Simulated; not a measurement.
# HoS2RbSe, PBE with spin-orbit coupling: a self-consistent calculation at fixed positions

Program: an electronic-structure code (development build), plane waves with its own PAW datasets. The cell is a crystal's, with a point defect. It was generated, and needn't be a real material.

## Input

Lengths are in Å, energies in eV and positions fractional. Keys for the starting density, mixing and convergence are left out.

```yaml
crystal:
  lattice:
    - [2.151169, 3.647676, -0.011782]
    - [-2.129929, 3.635413, 0.039609]
    - [-0.104016, -2.397392, 7.983895]
  atoms:
    - { symbol: Ho, position: [0.554785, 0.488027, 0.544049], spin: 4, spin_axis: [0.50798, 0.86137, -0.00278] }
    - { symbol: S, position: [0.192828, 0.280912, 0.659446] }
    - { symbol: S, position: [0.7385, 0.805313, 0.32826] }
    - { symbol: Rb, position: [0.986661, 0.022041, 0.001359] }
    - { symbol: Se, position: [0.090997, 0.048696, 0.389763] }
kpoints:
  mp_grid: { grid: [5, 5, 3], shift: [0.0, 0.0, 0.0] }
magnetization:
  noncollinear: true
  spin_orbit: true
scf:
  occupations: { method: methfessel_paxton, width: 0.0334 }
hamiltonian:
  pseudopotentials: { kind: paw_fr }
  xc: pbe
basis:
  ecutwfc: 420
```

## Result

- Free energy: -21875.2201 eV per cell, -4375.0440 eV per atom (its zero depends on the PAW datasets)
- Energy extrapolated to zero smearing: -21875.2202 eV per cell
- Valence electrons: 58
- k-points at the start of the run: 75
- Spin: spinor wavefunctions
- Total spin moment of the cell: about (3.2, 1.3, -1.4) μB

Electrons near each atom are the smooth valence density's integral over a sphere (radii in Å: Ho 1.40, S 1.32, Rb 1.40, Se 1.40). The spheres may overlap, only waves up to 11 Å⁻¹ are summed, and the values aren't ionic charges. The spin moments are the program's own, under a smooth weight round each atom that overlaps its neighbours', so an atom can show some of a neighbour's spin and they needn't add up to the total.

| Atom | Electrons | Spin moment (x, y, z), μB |
|---|---|---|
| Ho 1 | 19.30 | 2.85, 1.16, -1.27 |
| S 2 | 5.65 | 0.05, 0.02, -0.02 |
| S 3 | 5.60 | 0.03, 0.01, -0.01 |
| Rb 4 | 7.47 | 0.01, 0.00, 0.00 |
| Se 5 | 15.77 | 0.05, 0.02, -0.03 |

Long-wave Fourier components of the smooth valence density, as its integral over the cell times exp(-iG·r), in electrons:

| h k l | d, Å | Re | Im |
|---|---|---|---|
| 0 0 1 | 7.991 | -27.9 | -4.56 |
| 0 0 2 | 3.996 | 17.5 | 3.65 |
| 0 1 0 | 3.651 | 2.01 | -5.69 |
| 1 0 0 | 3.647 | 2.02 | -0.83 |
| 1 1 -1 | 3.596 | -7.86 | 11.6 |
| 1 0 -1 | 3.552 | 10.1 | 9.73 |
| 0 1 -1 | 3.494 | 6.76 | 16.4 |
| 1 1 0 | 3.492 | 20.4 | -13.1 |
| 0 1 1 | 3.171 | 12.5 | -8.89 |
| 1 0 1 | 3.124 | 8.98 | -7.99 |
| 1 1 -2 | 3.102 | 14.4 | -5.45 |
| 1 0 -2 | 2.953 | -9.11 | -11.7 |
| 1 1 1 | 2.911 | -14.6 | 8.58 |
| 0 1 -2 | 2.885 | -4.19 | -20.1 |

This state isn't known to be the ground state. An open f shell has many self-consistent states, and a run often ends in a higher one.
